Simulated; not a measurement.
# S2Au2, a composed functional: a self-consistent calculation at fixed positions

Program: an electronic-structure code (development build), plane waves with its own PAW datasets. The cell is a known structure type with other elements put in, at an estimated volume. It was generated, and needn't be a real material.

## Input

Lengths are in Å, energies in eV and positions fractional. Keys for the starting density, mixing and convergence are left out.

```yaml
crystal:
  lattice:
    - [3.892697, 0.0, 0.0]
    - [1.946348, -5.495149, 0.0]
    - [0.0, 0.0, -4.464419]
  atoms:
    - { symbol: S, position: [0.1424, 0.7152, 0.75] }
    - { symbol: S, position: [0.8576, 0.2848, 0.25] }
    - { symbol: Au, position: [0.426, 0.148, 0.75] }
    - { symbol: Au, position: [0.574, 0.852, 0.25] }
kpoints:
  mp_grid: { grid: [3, 2, 3], shift: [0, 0, 0] }
magnetization:
  spin_polarized: false
scf:
  occupations: { method: cold, width: 0.05 }
hamiltonian:
  pseudopotentials: { kind: paw }
  xc:
    exchange: pbe
    correlation: pbe
    exx: { coeff: 0.357, omega: 0.26 }
basis:
  ecutwfc: 420
```

## Result

The hybrid ran on the mesh above. Its free energy and density were then corrected to a 5×4×4 mesh, by adding the change that a PBE run showed between the two meshes.

- Free energy: -28107.8342 eV per cell, -7026.9586 eV per atom (its zero depends on the PAW datasets)
- Valence electrons: 50
- k-points at the start of the run: 8
- Spin: not polarised

Electrons near each atom are the smooth valence density's integral over a sphere (radii in Å: S 1.32, Au 1.40). The spheres may overlap, only waves up to 11 Å⁻¹ are summed, and the values aren't ionic charges.

| Atom | Electrons |
|---|---|
| S 1 | 4.86 |
| S 2 | 4.86 |
| Au 3 | 17.57 |
| Au 4 | 17.57 |

Long-wave Fourier components of the smooth valence density, as its integral over the cell times exp(-iG·r), in electrons:

| h k l | d, Å | Re | Im |
|---|---|---|---|
| 0 1 0 | 5.495 | 17.4 | 0.00 |
| 1 0 0 | 3.669 | -20.0 | 0.00 |
| 1 1 0 | 3.669 | -20.0 | 0.00 |
| 0 1 1 | 3.465 | 14.9 | 0.00 |
| 0 1 -1 | 3.465 | -14.9 | 0.00 |
| 1 0 1 | 2.835 | 13.5 | 0.00 |
| 1 0 -1 | 2.835 | -13.5 | 0.00 |
| 1 1 1 | 2.835 | -13.5 | 0.00 |
| 1 1 -1 | 2.835 | 13.5 | 0.00 |
| 0 2 0 | 2.748 | -9.77 | 0.00 |
| 1 -1 0 | 2.668 | -7.23 | 0.00 |
| 1 2 0 | 2.668 | -7.28 | 0.00 |
| 0 2 1 | 2.340 | 18.4 | 0.00 |
| 0 2 -1 | 2.340 | -18.4 | 0.00 |

This state isn't known to be the ground state.
